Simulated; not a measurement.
# As2CaZn2, a composed functional: a self-consistent calculation at fixed positions

Program: an electronic-structure code (development build), plane waves with its own PAW datasets. The cell is a known structure type with other elements put in, at an estimated volume, with no exact symmetry. It was generated, and needn't be a real material.

## Input

Lengths are in Å, energies in eV and positions fractional. Keys for the starting density, mixing and convergence are left out.

```yaml
crystal:
  lattice:
    - [4.14898835, -0.01642729, 0.0276346]
    - [-2.08872051, 3.57000836, -0.01106897]
    - [0.046544, 0.00534439, 6.96464994]
  atoms:
    - { symbol: As, position: [0.307723, 0.659676, 0.246684] }
    - { symbol: As, position: [0.629932, 0.304477, 0.720593] }
    - { symbol: Ca, position: [0.013769, 0.972559, 0.995549] }
    - { symbol: Zn, position: [0.343754, 0.676491, 0.623714] }
    - { symbol: Zn, position: [0.612666, 0.283189, 0.343477] }
kpoints:
  mp_grid: { grid: [5, 5, 3], shift: [0.5, 0.5, 0.0] }
magnetization:
  spin_polarized: false
scf:
  occupations: { method: fermi_dirac }
  lower_state_search: "off"
hamiltonian:
  pseudopotentials: { kind: paw }
  xc: { exchange: { slater: 0.58, pbe: 0.42 }, correlation: lyp }
basis:
  ecutwfc: 420
```

## Result

- Free energy: -17872.2217 eV per cell, -3574.4443 eV per atom (its zero depends on the PAW datasets)
- Energy extrapolated to zero smearing: -17872.2209 eV per cell
- Valence electrons: 64
- k-points at the start of the run: 38
- Spin: not polarised

Electrons near each atom are the smooth valence density's integral over a sphere (radii in Å: As 1.40, Ca 1.40, Zn 1.40). The spheres may overlap, only waves up to 11 Å⁻¹ are summed, and the values aren't ionic charges.

| Atom | Electrons |
|---|---|
| As 1 | 14.33 |
| As 2 | 14.29 |
| Ca 3 | 8.49 |
| Zn 4 | 11.39 |
| Zn 5 | 11.40 |

Long-wave Fourier components of the smooth valence density, as its integral over the cell times exp(-iG·r), in electrons:

| h k l | d, Å | Re | Im |
|---|---|---|---|
| 0 0 1 | 6.964 | -7.60 | -1.42 |
| 1 -1 0 | 3.597 | -14.7 | -2.75 |
| 1 0 0 | 3.573 | -17.4 | -4.56 |
| 0 1 0 | 3.562 | -9.50 | -0.77 |
| 0 0 2 | 3.482 | -18.5 | -4.84 |
| 1 -1 1 | 3.210 | 17.9 | 1.40 |
| 1 0 1 | 3.195 | 6.61 | -1.21 |
| 1 -1 -1 | 3.182 | 5.75 | -2.94 |
| 0 1 1 | 3.173 | 16.0 | 3.29 |
| 0 1 -1 | 3.169 | 3.97 | 1.06 |
| 1 0 -1 | 3.163 | 21.6 | 0.95 |
| 1 -1 2 | 2.516 | 25.2 | 4.09 |
| 1 0 2 | 2.509 | 6.85 | 1.33 |
| 0 1 2 | 2.492 | 23.5 | 7.51 |

This state isn't known to be the ground state.
